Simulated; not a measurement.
# Pt4Y2, r2SCAN: a self-consistent calculation at fixed positions

Program: an electronic-structure code (development build), plane waves with its own PAW datasets. The cell is strained, with displaced atoms. It was generated, and needn't be a real material.

## Input

Lengths are in Å, energies in eV and positions fractional. Keys for the starting density, mixing and convergence are left out.

```yaml
crystal:
  lattice:
    - [0.030095, 3.901426, 3.881581]
    - [3.962724, 0.034443, 3.877233]
    - [3.932739, 3.867093, 0.064428]
  atoms:
    - { symbol: Pt, position: [0.62686, 0.62484, 0.624807] }
    - { symbol: Pt, position: [0.127163, 0.614691, 0.628314] }
    - { symbol: Pt, position: [0.624563, 0.61716, 0.125885] }
    - { symbol: Pt, position: [0.638249, 0.12269, 0.614183] }
    - { symbol: "Y", position: [0.008119, 0.995866, 0.003691] }
    - { symbol: "Y", position: [0.246966, 0.236577, 0.254292] }
kpoints:
  mp_grid: { grid: [4, 4, 4], shift: [0.5, 0.0, 0.5] }
magnetization:
  spin_polarized: false
scf:
  occupations: { method: fermi_dirac }
  lower_state_search: "off"
hamiltonian:
  pseudopotentials: { kind: paw }
  xc: r2scan
basis:
  ecutwfc: 500
```

## Result

- Free energy: -57873.5120 eV per cell, -9645.5853 eV per atom (its zero depends on the PAW datasets)
- Energy extrapolated to zero smearing: -57873.4506 eV per cell
- Valence electrons: 94
- k-points at the start of the run: 32
- Spin: not polarised

Electrons near each atom are the smooth valence density's integral over a sphere (radii in Å: Pt 1.40, Y 1.40). The spheres may overlap, only waves up to 11 Å⁻¹ are summed, and the values aren't ionic charges.

| Atom | Electrons |
|---|---|
| Pt 1 | 17.05 |
| Pt 2 | 17.07 |
| Pt 3 | 17.08 |
| Pt 4 | 17.07 |
| Y 5 | 8.79 |
| Y 6 | 8.79 |

Long-wave Fourier components of the smooth valence density, as its integral over the cell times exp(-iG·r), in electrons:

| h k l | d, Å | Re | Im |
|---|---|---|---|
| 1 1 1 | 4.532 | -12.5 | -14.0 |
| 1 0 0 | 4.486 | -11.7 | 13.1 |
| 0 1 0 | 4.478 | -13.1 | 11.9 |
| 0 0 1 | 4.432 | -13.4 | 11.9 |
| 0 1 1 | 3.932 | -1.06 | -0.42 |
| 1 0 1 | 3.867 | 0.14 | -0.46 |
| 1 1 0 | 3.846 | 0.81 | -0.89 |
| 1 2 1 | 2.771 | 9.13 | 2.52 |
| 1 -1 0 | 2.757 | 9.30 | 0.53 |
| 1 1 2 | 2.757 | 9.20 | 0.32 |
| 2 1 1 | 2.752 | 9.13 | -0.33 |
| 1 0 -1 | 2.729 | 8.97 | -1.69 |
| 0 1 -1 | 2.703 | 8.95 | 1.56 |
| 1 2 2 | 2.377 | 16.7 | -15.2 |

This state isn't known to be the ground state.
